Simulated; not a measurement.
# Ni2O2CaP2, PBE +U: a self-consistent calculation at fixed positions

Program: an electronic-structure code (development build), plane waves with its own PAW datasets. The cell is a known structure type with other elements put in, at an estimated volume. It was generated, and needn't be a real material.

## Input

Lengths are in Å, energies in eV and positions fractional. Keys for the starting density, mixing and convergence are left out.

```yaml
crystal:
  lattice:
    - [2.518046, 4.361383, 0.0]
    - [-2.518046, 4.361383, 0.0]
    - [0.0, 0.0, 7.456917]
  atoms:
    - { symbol: Ni, position: [0.6667, 0.6666, 0.7], spin: 2.0 }
    - { symbol: Ni, position: [0.3333, 0.3334, 0.3], spin: -2.0 }
    - { symbol: O, position: [0.6667, 0.6666, 0.45] }
    - { symbol: O, position: [0.3333, 0.3334, 0.55] }
    - { symbol: Ca, position: [0.0, 0.0, 0.0] }
    - { symbol: P, position: [0.6667, 0.6666, 0.25] }
    - { symbol: P, position: [0.3333, 0.3334, 0.75] }
kpoints:
  mp_grid: { grid: [4, 4, 3], shift: [0.0, 0.0, 0.5] }
magnetization:
  spin_polarized: true
scf:
  occupations: { method: fermi_dirac }
hamiltonian:
  pseudopotentials: { kind: paw }
  xc: pbe
  hubbard:
    projectors: all-electron-ortho-atomic
    sites: [{ species: Ni, l: d, u_eff: 6.11 }]
    double_counting: amf
basis:
  ecutwfc: 420
```

## Result

- Free energy: -16142.1112 eV per cell, -2306.0159 eV per atom (its zero depends on the PAW datasets)
- Energy extrapolated to zero smearing: -16142.0759 eV per cell
- Valence electrons: 68
- k-points at the start of the run: 26 (the crystal's symmetry wasn't imposed)
- Spin: collinear
- Total spin moment of the cell: about 0.0 μB

Electrons near each atom are the smooth valence density's integral over a sphere (radii in Å: Ni 1.38, O 0.95, Ca 1.40, P 1.39). The spheres may overlap, only waves up to 11 Å⁻¹ are summed, and the values aren't ionic charges. The spin moments are the program's own, from other spheres that don't overlap.

| Atom | Electrons | Spin moment, μB |
|---|---|---|
| Ni 1 | 17.02 | 0.02 |
| Ni 2 | 17.02 | -0.02 |
| O 3 | 5.96 | 0.00 |
| O 4 | 5.96 | 0.00 |
| Ca 5 | 8.27 | 0.00 |
| P 6 | 5.72 | 0.00 |
| P 7 | 5.72 | 0.00 |

Long-wave Fourier components of the smooth valence density, as its integral over the cell times exp(-iG·r), in electrons:

| h k l | d, Å | Re | Im |
|---|---|---|---|
| 0 0 1 | 7.457 | -12.6 | 0.00 |
| 0 1 0 | 4.361 | -16.5 | 0.00 |
| 1 0 0 | 4.361 | -16.6 | 0.00 |
| 1 1 0 | 4.361 | -16.5 | 0.00 |
| 0 1 1 | 3.765 | -1.35 | 0.00 |
| 0 1 -1 | 3.765 | 32.8 | 0.00 |
| 1 0 1 | 3.765 | -1.29 | 0.00 |
| 1 0 -1 | 3.765 | 32.8 | 0.00 |
| 1 1 1 | 3.765 | 32.8 | 0.00 |
| 1 1 -1 | 3.765 | -1.33 | 0.00 |
| 0 0 2 | 3.728 | -14.2 | 0.00 |
| 0 1 2 | 2.834 | 22.8 | 0.00 |
| 0 1 -2 | 2.834 | 4.94 | 0.00 |
| 1 0 2 | 2.834 | 22.8 | 0.00 |

This state isn't known to be the ground state.
